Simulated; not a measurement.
# InF6Rb2Na, PBE: a self-consistent calculation at fixed positions

Program: an electronic-structure code (development build), plane waves with its own PAW datasets. The cell is a known structure type with other elements put in, then strained and with its atoms displaced. It was generated, and needn't be a real material.

## Input

Lengths are in Å, energies in eV and positions fractional. Keys for the starting density, mixing and convergence are left out.

```yaml
crystal:
  lattice:
    - [0.024571, 4.190774, 4.19998]
    - [4.174411, 0.030442, 4.194109]
    - [4.194295, 4.204787, 0.010559]
  atoms:
    - { symbol: In, position: [0.003628, 0.997994, 0.999999] }
    - { symbol: F, position: [0.76826, 0.236702, 0.220882] }
    - { symbol: F, position: [0.231289, 0.770229, 0.22385] }
    - { symbol: F, position: [0.23191, 0.775727, 0.767822] }
    - { symbol: F, position: [0.781724, 0.223706, 0.765941] }
    - { symbol: F, position: [0.224528, 0.227758, 0.772231] }
    - { symbol: F, position: [0.773752, 0.774034, 0.230289] }
    - { symbol: Rb, position: [0.250598, 0.249655, 0.247713] }
    - { symbol: Rb, position: [0.75415, 0.746411, 0.751364] }
    - { symbol: Na, position: [0.502876, 0.499685, 0.497876] }
kpoints:
  mp_grid: { grid: [4, 4, 4], shift: [0.5, 0.0, 0.0] }
magnetization:
  spin_polarized: false
scf:
  occupations: { method: fermi_dirac }
  lower_state_search: "off"
hamiltonian:
  pseudopotentials: { kind: paw }
  xc: pbe
basis:
  ecutwfc: 420
```

## Result

- Free energy: -18477.2393 eV per cell, -1847.7239 eV per atom (its zero depends on the PAW datasets)
- Energy extrapolated to zero smearing: -18477.2393 eV per cell
- Valence electrons: 82
- k-points at the start of the run: 32
- Spin: not polarised

Electrons near each atom are the smooth valence density's integral over a sphere (radii in Å: In 1.40, F 0.96, Rb 1.40, Na 1.40). The spheres may overlap, only waves up to 11 Å⁻¹ are summed, and the values aren't ionic charges.

| Atom | Electrons |
|---|---|
| In 1 | 13.07 |
| F 2 | 6.79 |
| F 3 | 6.80 |
| F 4 | 6.80 |
| F 5 | 6.79 |
| F 6 | 6.80 |
| F 7 | 6.80 |
| Rb 8 | 7.48 |
| Rb 9 | 7.48 |
| Na 10 | 8.45 |

Long-wave Fourier components of the smooth valence density, as its integral over the cell times exp(-iG·r), in electrons:

| h k l | d, Å | Re | Im |
|---|---|---|---|
| 1 1 1 | 4.854 | 8.20 | -0.08 |
| 0 0 1 | 4.838 | 7.75 | 0.01 |
| 1 0 0 | 4.816 | 7.94 | -0.16 |
| 0 1 0 | 4.807 | 7.49 | 0.06 |
| 1 1 0 | 4.192 | 18.3 | -0.96 |
| 1 0 1 | 4.182 | 18.3 | 0.41 |
| 0 1 1 | 4.172 | 18.2 | 0.57 |
| 1 1 2 | 2.970 | 12.3 | -0.94 |
| 2 1 1 | 2.966 | 12.4 | -0.20 |
| 1 2 1 | 2.959 | 12.3 | 1.04 |
| 1 0 -1 | 2.955 | 12.1 | -1.09 |
| 0 1 -1 | 2.955 | 12.1 | -0.61 |
| 1 -1 0 | 2.938 | 12.0 | -0.28 |
| 2 1 2 | 2.532 | 0.10 | -0.14 |

This state isn't known to be the ground state.
